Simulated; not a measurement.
# Tl2Se4Al2, a composed functional: a self-consistent calculation at fixed positions

Program: an electronic-structure code (development build), plane waves with its own PAW datasets. The cell is strained, with displaced atoms. It was generated, and needn't be a real material.

## Input

Lengths are in Å, energies in eV and positions fractional. Keys for the starting density, mixing and convergence are left out.

```yaml
crystal:
  lattice:
    - [0.011098, 0.005, 6.147113]
    - [3.938735, -3.978094, 3.077476]
    - [3.95745, 4.007908, -3.063209]
  atoms:
    - { symbol: Tl, position: [0.278207, 0.976622, 0.024421] }
    - { symbol: Tl, position: [0.729455, 0.010226, 0.977679] }
    - { symbol: Se, position: [0.684252, 0.519592, 0.850274] }
    - { symbol: Se, position: [0.185968, 0.15581, 0.536742] }
    - { symbol: Se, position: [0.334719, 0.496426, 0.179688] }
    - { symbol: Se, position: [0.838588, 0.838628, 0.488383] }
    - { symbol: Al, position: [0.766846, 0.49247, 0.513141] }
    - { symbol: Al, position: [0.247398, 0.496888, 0.498668] }
kpoints:
  mp_grid: { grid: [4, 3, 3], shift: [0.0, 0.5, 0.0] }
magnetization:
  spin_polarized: false
scf:
  occupations: { method: fermi_dirac }
  lower_state_search: "off"
hamiltonian:
  pseudopotentials: { kind: paw }
  xc: { exchange: { b88: 0.37, pbe: 0.63 }, correlation: lyp }
basis:
  ecutwfc: 420
```

## Result

- Free energy: -45866.1778 eV per cell, -5733.2722 eV per atom (its zero depends on the PAW datasets)
- Energy extrapolated to zero smearing: -45866.1768 eV per cell
- Valence electrons: 96
- k-points at the start of the run: 19
- Spin: not polarised

Electrons near each atom are the smooth valence density's integral over a sphere (radii in Å: Tl 1.40, Se 1.40, Al 1.40). The spheres may overlap, only waves up to 11 Å⁻¹ are summed, and the values aren't ionic charges.

| Atom | Electrons |
|---|---|
| Tl 1 | 11.24 |
| Tl 2 | 11.24 |
| Se 3 | 15.10 |
| Se 4 | 15.14 |
| Se 5 | 15.14 |
| Se 6 | 15.12 |
| Al 7 | 2.22 |
| Al 8 | 2.23 |

Long-wave Fourier components of the smooth valence density, as its integral over the cell times exp(-iG·r), in electrons:

| h k l | d, Å | Re | Im |
|---|---|---|---|
| 0 0 1 | 5.638 | 3.75 | 0.84 |
| 0 1 0 | 5.596 | 4.49 | 2.44 |
| 1 0 0 | 4.876 | -2.66 | -0.17 |
| 1 1 -1 | 4.869 | -4.50 | 0.50 |
| 1 1 0 | 4.859 | -3.96 | -0.38 |
| 1 0 -1 | 4.842 | -1.71 | 0.48 |
| 0 1 -1 | 3.995 | -8.85 | -1.16 |
| 0 1 1 | 3.948 | -4.97 | 3.25 |
| 1 0 1 | 3.095 | -33.5 | 4.70 |
| 1 1 -2 | 3.087 | -23.4 | -2.12 |
| 1 1 1 | 3.079 | 32.7 | -6.44 |
| 1 2 -1 | 3.077 | 39.2 | 0.02 |
| 1 -1 0 | 3.077 | 30.0 | -1.95 |
| 2 1 -1 | 3.074 | 28.9 | -2.91 |

This state isn't known to be the ground state.
